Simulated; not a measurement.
# ErB6, PBE: a self-consistent calculation at fixed positions

Program: an electronic-structure code (development build), plane waves with its own PAW datasets. The cell matches entry 5910118 of the Crystallography Open Database, at 1.002 times its volume per atom.

## Input

Lengths are in Å, energies in eV and positions fractional. Keys for the starting density, mixing and convergence are left out.

```yaml
crystal:
  lattice:
    - [4.10528765, 0.0, 0.0]
    - [0.0, 4.10528765, 0.0]
    - [0.0, 0.0, 4.10528765]
  atoms:
    - { symbol: Er, position: [0.0, 0.0, 0.0] }
    - { symbol: B, position: [0.5, 0.5, 0.207] }
    - { symbol: B, position: [0.5, 0.5, 0.793] }
    - { symbol: B, position: [0.207, 0.5, 0.5] }
    - { symbol: B, position: [0.793, 0.5, 0.5] }
    - { symbol: B, position: [0.5, 0.207, 0.5] }
    - { symbol: B, position: [0.5, 0.793, 0.5] }
kpoints:
  mp_grid: { grid: [5, 5, 5], shift: [0.0, 0.0, 0.0] }
magnetization:
  spin_polarized: true
scf:
  occupations: { method: fermi_dirac }
hamiltonian:
  pseudopotentials: { kind: paw }
  xc: pbe
basis:
  ecutwfc: 420
```

## Result

- Free energy: -13025.6387 eV per cell, -1860.8055 eV per atom (its zero depends on the PAW datasets)
- Energy extrapolated to zero smearing: -13025.5564 eV per cell
- Valence electrons: 40
- k-points at the start of the run: 63 (the crystal's symmetry wasn't imposed)
- Spin: collinear
- Total spin moment of the cell: about 2.4 μB

Electrons near each atom are the smooth valence density's integral over a sphere (radii in Å: Er 1.40, B 1.15). The spheres may overlap, only waves up to 11 Å⁻¹ are summed, and the values aren't ionic charges. The spin moments are the program's own, from other spheres that don't overlap.

| Atom | Electrons | Spin moment, μB |
|---|---|---|
| Er 1 | 19.84 | 2.39 |
| B 2 | 3.73 | 0.00 |
| B 3 | 3.73 | 0.00 |
| B 4 | 3.73 | 0.00 |
| B 5 | 3.73 | 0.00 |
| B 6 | 3.73 | 0.00 |
| B 7 | 3.73 | 0.00 |

Long-wave Fourier components of the smooth valence density, as its integral over the cell times exp(-iG·r), in electrons:

| h k l | d, Å | Re | Im |
|---|---|---|---|
| 0 0 1 | 4.105 | 10.0 | 0.00 |
| 0 1 0 | 4.105 | 10.0 | 0.00 |
| 1 0 0 | 4.105 | 10.0 | 0.00 |
| 0 1 1 | 2.903 | 15.5 | 0.00 |
| 0 1 -1 | 2.903 | 15.5 | 0.00 |
| 1 0 1 | 2.903 | 15.5 | 0.00 |
| 1 0 -1 | 2.903 | 15.5 | 0.00 |
| 1 1 0 | 2.903 | 15.5 | 0.00 |
| 1 -1 0 | 2.903 | 15.5 | 0.00 |
| 1 1 1 | 2.370 | 13.7 | 0.00 |
| 1 1 -1 | 2.370 | 13.7 | 0.00 |
| 1 -1 1 | 2.370 | 13.7 | 0.00 |
| 1 -1 -1 | 2.370 | 13.7 | 0.00 |
| 0 0 2 | 2.053 | 12.0 | 0.00 |

This state isn't known to be the ground state. An open f shell has many self-consistent states, and a run often ends in a higher one.
